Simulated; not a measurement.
# Au2Os2La, PBE: a self-consistent calculation at fixed positions

Program: an electronic-structure code (development build), plane waves with its own PAW datasets. The cell is a known structure type with other elements put in, then strained and with its atoms displaced. It was generated, and needn't be a real material.

## Input

Lengths are in Å, energies in eV and positions fractional. Keys for the starting density, mixing and convergence are left out.

```yaml
crystal:
  lattice:
    - [-0.019046, 4.515775, 0.011362]
    - [4.323827, -0.019046, -0.098625]
    - [2.266481, 2.235221, -4.947399]
  atoms:
    - { symbol: Au, position: [0.763447, 0.219502, 0.480647] }
    - { symbol: Au, position: [0.240224, 0.801346, 0.485627] }
    - { symbol: Os, position: [0.402395, 0.44142, 0.212465] }
    - { symbol: Os, position: [0.623503, 0.651325, 0.737196] }
    - { symbol: La, position: [0.02298, 0.004885, 0.991504] }
kpoints:
  mp_grid: { grid: [5, 5, 4], shift: [0.0, 0.0, 0.0] }
magnetization:
  spin_polarized: false
scf:
  occupations: { method: fermi_dirac }
  lower_state_search: "off"
hamiltonian:
  pseudopotentials: { kind: paw }
  xc: pbe
basis:
  ecutwfc: 420
```

## Result

- Free energy: -55315.1851 eV per cell, -11063.0370 eV per atom (its zero depends on the PAW datasets)
- Energy extrapolated to zero smearing: -55315.1102 eV per cell
- Valence electrons: 81
- k-points at the start of the run: 51
- Spin: not polarised

Electrons near each atom are the smooth valence density's integral over a sphere (radii in Å: Au 1.40, Os 1.40, La 1.40). The spheres may overlap, only waves up to 11 Å⁻¹ are summed, and the values aren't ionic charges.

| Atom | Electrons |
|---|---|
| Au 1 | 18.39 |
| Au 2 | 18.27 |
| Os 3 | 15.12 |
| Os 4 | 15.34 |
| La 5 | 8.24 |

Long-wave Fourier components of the smooth valence density, as its integral over the cell times exp(-iG·r), in electrons:

| h k l | d, Å | Re | Im |
|---|---|---|---|
| 0 0 1 | 4.900 | -21.8 | -2.61 |
| 1 0 0 | 4.109 | -9.70 | 0.52 |
| 1 0 1 | 4.093 | -11.8 | -1.95 |
| 0 1 1 | 4.022 | -17.1 | 1.89 |
| 0 1 0 | 3.888 | -4.19 | 4.52 |
| 1 -1 0 | 3.135 | -0.18 | 2.23 |
| 1 1 1 | 3.109 | -1.25 | -5.18 |
| 1 -1 -1 | 2.686 | 23.6 | -1.51 |
| 0 1 2 | 2.665 | 19.8 | 1.40 |
| 1 1 2 | 2.661 | 22.4 | 2.56 |
| 1 0 -1 | 2.653 | 10.1 | -2.56 |
| 1 0 2 | 2.640 | 14.0 | 2.46 |
| 1 -1 1 | 2.598 | 23.6 | 3.52 |
| 1 1 0 | 2.590 | 25.8 | -3.25 |

This state isn't known to be the ground state.
